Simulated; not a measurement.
# TbKS2, a composed functional: a self-consistent calculation at fixed positions

Program: an electronic-structure code (development build), plane waves with its own PAW datasets. The cell is a known structure type with other elements put in, at an estimated volume. It was generated, and needn't be a real material.

## Input

Lengths are in Å, energies in eV and positions fractional. Keys for the starting density, mixing and convergence are left out.

```yaml
crystal:
  lattice:
    - [4.152926, 0.0, 0.0]
    - [-2.076463, 3.596542, 0.0]
    - [-2.076463, 1.198847, 6.944259]
  atoms:
    - { symbol: Tb, position: [0.5, 0.5, 0.5] }
    - { symbol: K, position: [0.0, 0.0, 0.0] }
    - { symbol: S, position: [0.2426, 0.7574, 0.7278] }
    - { symbol: S, position: [0.7574, 0.2426, 0.2722] }
kpoints:
  mp_grid: { grid: [5, 5, 3], shift: [0.0, 0.0, 0.5] }
magnetization:
  spin_polarized: false
scf:
  occupations: { method: methfessel_paxton, width: 0.0364 }
  lower_state_search: "off"
hamiltonian:
  pseudopotentials: { kind: paw }
  xc: { exchange: b88, correlation: pbe }
basis:
  ecutwfc: 420
```

## Result

- Free energy: -13328.3707 eV per cell, -3332.0927 eV per atom (its zero depends on the PAW datasets)
- Energy extrapolated to zero smearing: -13328.3705 eV per cell
- Valence electrons: 40
- k-points at the start of the run: 24
- Spin: not polarised

Electrons near each atom are the smooth valence density's integral over a sphere (radii in Å: Tb 1.40, K 1.40, S 1.32). The spheres may overlap, only waves up to 11 Å⁻¹ are summed, and the values aren't ionic charges.

| Atom | Electrons |
|---|---|
| Tb 1 | 16.73 |
| K 2 | 7.90 |
| S 3 | 5.32 |
| S 4 | 5.32 |

Long-wave Fourier components of the smooth valence density, as its integral over the cell times exp(-iG·r), in electrons:

| h k l | d, Å | Re | Im |
|---|---|---|---|
| 0 0 1 | 6.944 | -10.5 | 0.00 |
| 1 0 0 | 3.544 | -6.82 | 0.00 |
| 1 -1 -1 | 3.544 | -6.82 | 0.00 |
| 0 1 0 | 3.544 | -6.82 | 0.00 |
| 0 0 2 | 3.472 | 12.1 | 0.00 |
| 1 0 -1 | 3.400 | 11.8 | 0.00 |
| 1 -1 0 | 3.400 | 11.8 | 0.00 |
| 0 1 1 | 3.400 | 11.8 | 0.00 |
| 1 0 1 | 2.959 | 21.7 | 0.00 |
| 0 1 -1 | 2.959 | 21.7 | 0.00 |
| 1 -1 -2 | 2.959 | 21.7 | 0.00 |
| 1 -1 1 | 2.723 | -5.10 | 0.00 |
| 0 1 2 | 2.723 | -5.10 | 0.00 |
| 1 0 -2 | 2.723 | -5.10 | 0.00 |

A later search on this cell and these settings reached a state 14 meV per atom lower, so the state above isn't the ground state.
